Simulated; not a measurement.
# Cs2TeBr6, PBE: a self-consistent calculation at fixed positions

Program: an electronic-structure code (development build), plane waves with its own PAW datasets. The cell is strained, with displaced atoms. It was generated, and needn't be a real material.

## Input

Lengths are in Å, energies in eV and positions fractional. Keys for the starting density, mixing and convergence are left out.

```yaml
crystal:
  lattice:
    - [-0.07178, 5.521274, 5.393855]
    - [5.537261, -0.066992, 5.389067]
    - [5.525304, 5.50453, -0.055036]
  atoms:
    - { symbol: Cs, position: [0.248867, 0.25007, 0.252518] }
    - { symbol: Cs, position: [0.748473, 0.753369, 0.748721] }
    - { symbol: Te, position: [0.004518, 0.000115, 0.994898] }
    - { symbol: Br, position: [0.754133, 0.23924, 0.236283] }
    - { symbol: Br, position: [0.237807, 0.758385, 0.242798] }
    - { symbol: Br, position: [0.23946, 0.765374, 0.76416] }
    - { symbol: Br, position: [0.759358, 0.236734, 0.760006] }
    - { symbol: Br, position: [0.235764, 0.240779, 0.760042] }
    - { symbol: Br, position: [0.756745, 0.764394, 0.233856] }
kpoints:
  mp_grid: { grid: [3, 3, 3], shift: [0.5, 0.0, 0.5] }
magnetization:
  spin_polarized: false
scf:
  occupations: { method: gaussian, width: 0.2012 }
  lower_state_search: "off"
hamiltonian:
  pseudopotentials: { kind: paw }
  xc: pbe
basis:
  ecutwfc: 420
```

## Result

- Free energy: -35030.1488 eV per cell, -3892.2388 eV per atom (its zero depends on the PAW datasets)
- Energy extrapolated to zero smearing: -35030.1488 eV per cell
- Valence electrons: 76
- k-points at the start of the run: 14
- Spin: not polarised

Electrons near each atom are the smooth valence density's integral over a sphere (radii in Å: Cs 1.40, Te 1.40, Br 1.40). The spheres may overlap, only waves up to 11 Å⁻¹ are summed, and the values aren't ionic charges.

| Atom | Electrons |
|---|---|
| Cs 1 | 6.68 |
| Cs 2 | 6.68 |
| Te 3 | 13.97 |
| Br 4 | 6.08 |
| Br 5 | 6.07 |
| Br 6 | 6.10 |
| Br 7 | 6.08 |
| Br 8 | 6.11 |
| Br 9 | 6.10 |

Long-wave Fourier components of the smooth valence density, as the integral over the cell of the density times exp(-iG·r), in electrons:

| h k l | d, Å | Re | Im |
|---|---|---|---|
| 1 0 0 | 6.397 | 15.8 | -0.29 |
| 0 1 0 | 6.389 | 16.4 | -0.03 |
| 0 0 1 | 6.373 | 16.1 | 0.39 |
| 1 1 1 | 6.288 | 16.4 | 0.07 |
| 0 1 1 | 5.566 | 11.7 | 0.87 |
| 1 0 1 | 5.546 | 11.6 | 0.66 |
| 1 1 0 | 5.419 | 11.6 | -0.10 |
| 1 -1 0 | 3.959 | 11.9 | -0.04 |
| 1 0 -1 | 3.904 | 11.8 | -0.63 |
| 1 1 2 | 3.899 | 11.9 | 0.59 |
| 0 1 -1 | 3.894 | 11.8 | -0.44 |
| 1 2 1 | 3.862 | 11.9 | 0.12 |
| 2 1 1 | 3.858 | 11.7 | -0.68 |
| 1 -1 -1 | 3.369 | 9.65 | -0.65 |

This state isn't known to be the ground state.
